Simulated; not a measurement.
# HgIr2Cl2, a composed functional: a self-consistent calculation at fixed positions

Program: an electronic-structure code (development build), plane waves with its own PAW datasets. The cell is a known structure type with other elements put in, at an estimated volume. It was generated, and needn't be a real material.

## Input

Lengths are in Å, energies in eV and positions fractional. Keys for the starting density, mixing and convergence are left out.

```yaml
crystal:
  lattice:
    - [4.247201, 4.247201, 0.0]
    - [4.247201, -4.247201, 0.0]
    - [0.0, 0.0, -4.247201]
  atoms:
    - { symbol: Hg, position: [0.0, 0.0, 0.0] }
    - { symbol: Ir, position: [0.25, 0.75, 0.0] }
    - { symbol: Ir, position: [0.75, 0.25, 0.0] }
    - { symbol: Cl, position: [0.25, 0.25, 0.5] }
    - { symbol: Cl, position: [0.75, 0.75, 0.5] }
kpoints:
  mp_grid: { grid: [2, 2, 3], shift: [0, 0, 0] }
magnetization:
  spin_polarized: false
scf:
  occupations: { method: cold, width: 0.2463 }
hamiltonian:
  pseudopotentials: { kind: paw }
  xc: { exchange: pbesol, correlation: pbesol, exx: { coeff: 0.342 } }
basis:
  ecutwfc: 420
```

## Result

The hybrid ran on the mesh above. Its free energy and density were then corrected to a 3×3×4 mesh, by adding the change that a PBEsol run showed between the two meshes.

- Free energy: -39545.2646 eV per cell, -7909.0529 eV per atom (its zero depends on the PAW datasets)
- Valence electrons: 68
- k-points at the start of the run: 6
- Spin: not polarised

Electrons near each atom are the smooth valence density's integral over a sphere (radii in Å: Hg 1.40, Ir 1.40, Cl 1.28). The spheres may overlap, only waves up to 11 Å⁻¹ are summed, and the values aren't ionic charges.

| Atom | Electrons |
|---|---|
| Hg 1 | 19.63 |
| Ir 2 | 15.90 |
| Ir 3 | 15.90 |
| Cl 4 | 6.09 |
| Cl 5 | 6.09 |

Long-wave Fourier components of the smooth valence density, as its integral over the cell times exp(-iG·r), in electrons:

| h k l | d, Å | Re | Im |
|---|---|---|---|
| 0 1 0 | 6.006 | 17.6 | 0.00 |
| 1 0 0 | 6.006 | 17.6 | 0.00 |
| 0 0 1 | 4.247 | 30.9 | 0.00 |
| 1 1 0 | 4.247 | 30.8 | 0.00 |
| 1 -1 0 | 4.247 | 0.20 | 0.00 |
| 0 1 1 | 3.468 | 14.1 | 0.00 |
| 0 1 -1 | 3.468 | 14.1 | 0.00 |
| 1 0 1 | 3.468 | 14.1 | 0.00 |
| 1 0 -1 | 3.468 | 14.1 | 0.00 |
| 0 2 0 | 3.003 | -14.4 | 0.00 |
| 1 1 1 | 3.003 | 39.6 | 0.00 |
| 1 1 -1 | 3.003 | 39.6 | 0.00 |
| 1 -1 1 | 3.003 | -14.6 | 0.00 |
| 1 -1 -1 | 3.003 | -14.6 | 0.00 |

This state isn't known to be the ground state.
